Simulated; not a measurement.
# Bi4La2K2, a composed functional: a self-consistent calculation at fixed positions

Program: an electronic-structure code (development build), plane waves with its own PAW datasets. The cell is a known structure type with other elements put in, at an estimated volume. It was generated, and needn't be a real material.

## Input

Lengths are in Å, energies in eV and positions fractional. Keys for the starting density, mixing and convergence are left out.

```yaml
crystal:
  lattice:
    - [4.836078, 0.0, 0.0]
    - [0.0, 4.836078, 0.0]
    - [0.0, 0.0, 10.393959]
  atoms:
    - { symbol: Bi, position: [0.25, 0.25, 0.818] }
    - { symbol: Bi, position: [0.75, 0.75, 0.182] }
    - { symbol: La, position: [0.75, 0.75, 0.7622] }
    - { symbol: La, position: [0.25, 0.25, 0.2378] }
    - { symbol: Bi, position: [0.75, 0.25, 0.5] }
    - { symbol: Bi, position: [0.25, 0.75, 0.5] }
    - { symbol: K, position: [0.75, 0.25, 0.0] }
    - { symbol: K, position: [0.25, 0.75, 0.0] }
kpoints:
  mp_grid: { grid: [4, 4, 2], shift: [0.5, 0.5, 0.5] }
magnetization:
  spin_polarized: false
scf:
  occupations: { method: cold, width: 0.1481 }
  lower_state_search: "off"
hamiltonian:
  pseudopotentials: { kind: paw }
  xc: { exchange: rpbe, correlation: pbe }
basis:
  ecutwfc: 420
```

## Result

- Free energy: -65252.3707 eV per cell, -8156.5463 eV per atom (its zero depends on the PAW datasets)
- Energy extrapolated to zero smearing: -65252.3779 eV per cell
- Valence electrons: 100
- k-points at the start of the run: 3
- Spin: not polarised

Electrons near each atom are the smooth valence density's integral over a sphere (radii in Å: Bi 1.40, La 1.40, K 1.40). The spheres may overlap, only waves up to 11 Å⁻¹ are summed, and the values aren't ionic charges.

| Atom | Electrons |
|---|---|
| Bi 1 | 13.06 |
| Bi 2 | 13.06 |
| La 3 | 8.20 |
| La 4 | 8.20 |
| Bi 5 | 12.77 |
| Bi 6 | 12.77 |
| K 7 | 8.10 |
| K 8 | 8.10 |

Long-wave Fourier components of the smooth valence density, as its integral over the cell times exp(-iG·r), in electrons:

| h k l | d, Å | Re | Im |
|---|---|---|---|
| 0 0 1 | 10.394 | 1.83 | 0.00 |
| 0 0 2 | 5.197 | 7.35 | 0.00 |
| 0 1 1 | 4.385 | 7.05 | 0.00 |
| 0 1 -1 | 4.385 | -7.05 | 0.00 |
| 1 0 1 | 4.385 | 7.05 | 0.00 |
| 1 0 -1 | 4.385 | -7.05 | 0.00 |
| 0 1 2 | 3.540 | 12.7 | 0.00 |
| 0 1 -2 | 3.540 | -12.7 | 0.00 |
| 1 0 2 | 3.540 | 12.7 | 0.00 |
| 1 0 -2 | 3.540 | -12.7 | 0.00 |
| 0 0 3 | 3.465 | -26.6 | 0.00 |
| 1 1 0 | 3.420 | 1.42 | 0.00 |
| 1 -1 0 | 3.420 | -1.42 | 0.00 |
| 1 1 1 | 3.248 | -14.2 | 0.00 |

This state isn't known to be the ground state.
